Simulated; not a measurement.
# B2Sr2P4K4, PBEsol: a self-consistent calculation at fixed positions

Program: an electronic-structure code (development build), plane waves with its own PAW datasets. The cell is a known structure type with other elements put in, at an estimated volume, with no exact symmetry. It was generated, and needn't be a real material.

## Input

Lengths are in Å, energies in eV and positions fractional. Keys for the starting density, mixing and convergence are left out.

```yaml
crystal:
  lattice:
    - [0.06950402, -0.01587524, 6.2779821]
    - [6.47670809, 0.05834315, 0.07180528]
    - [3.26752018, 7.10758712, -3.12105705]
  atoms:
    - { symbol: B, position: [0.742736, 0.506703, 0.971079] }
    - { symbol: B, position: [0.293612, 0.489082, 0.014124] }
    - { symbol: Sr, position: [0.22967, 0.014823, 0.006281] }
    - { symbol: Sr, position: [0.751536, 0.976789, 0.993009] }
    - { symbol: P, position: [0.582215, 0.603926, 0.192218] }
    - { symbol: P, position: [0.4452, 0.404682, 0.824392] }
    - { symbol: P, position: [0.923619, 0.769588, 0.821686] }
    - { symbol: P, position: [0.0886, 0.205493, 0.188471] }
    - { symbol: K, position: [0.811742, 0.447111, 0.627757] }
    - { symbol: K, position: [0.177139, 0.581695, 0.35181] }
    - { symbol: K, position: [0.655843, 0.057565, 0.357811] }
    - { symbol: K, position: [0.310305, 0.946107, 0.631814] }
kpoints:
  mp_grid: { grid: [3, 3, 3], shift: [0.0, 0.0, 0.5] }
magnetization:
  spin_polarized: false
scf:
  occupations: { method: gaussian, width: 0.0289 }
  lower_state_search: "off"
hamiltonian:
  pseudopotentials: { kind: paw }
  xc: pbesol
basis:
  ecutwfc: 420
```

## Result

- Free energy: -16313.3419 eV per cell, -1359.4452 eV per atom (its zero depends on the PAW datasets)
- Energy extrapolated to zero smearing: -16313.3419 eV per cell
- Valence electrons: 82
- k-points at the start of the run: 14
- Spin: not polarised

Electrons near each atom are the smooth valence density's integral over a sphere (radii in Å: B 1.15, Sr 1.40, P 1.39, K 1.40). The spheres may overlap, only waves up to 11 Å⁻¹ are summed, and the values aren't ionic charges.

| Atom | Electrons |
|---|---|
| B 1 | 2.34 |
| B 2 | 2.27 |
| Sr 3 | 8.30 |
| Sr 4 | 8.30 |
| P 5 | 4.44 |
| P 6 | 4.52 |
| P 7 | 4.44 |
| P 8 | 4.41 |
| K 9 | 7.89 |
| K 10 | 7.88 |
| K 11 | 7.88 |
| K 12 | 7.88 |

Long-wave Fourier components of the smooth valence density, as its integral over the cell times exp(-iG·r), in electrons:

| h k l | d, Å | Re | Im |
|---|---|---|---|
| 0 0 1 | 7.069 | 8.59 | -1.10 |
| 0 1 1 | 5.928 | 6.27 | -0.90 |
| 0 1 0 | 5.847 | 6.28 | 1.72 |
| 1 0 -1 | 5.748 | 3.00 | -0.30 |
| 1 0 0 | 5.726 | -0.77 | 0.01 |
| 1 1 0 | 4.558 | -0.80 | -0.76 |
| 1 -1 -1 | 4.457 | 1.43 | 0.28 |
| 1 1 1 | 3.846 | 9.96 | 1.74 |
| 0 1 2 | 3.844 | 8.45 | -0.80 |
| 1 1 -1 | 3.815 | -7.62 | 0.54 |
| 1 -1 -2 | 3.799 | 11.6 | 0.70 |
| 1 0 -2 | 3.779 | 2.43 | 1.56 |
| 0 1 -1 | 3.778 | 8.32 | 0.56 |
| 1 0 1 | 3.759 | -1.08 | 0.59 |

This state isn't known to be the ground state.
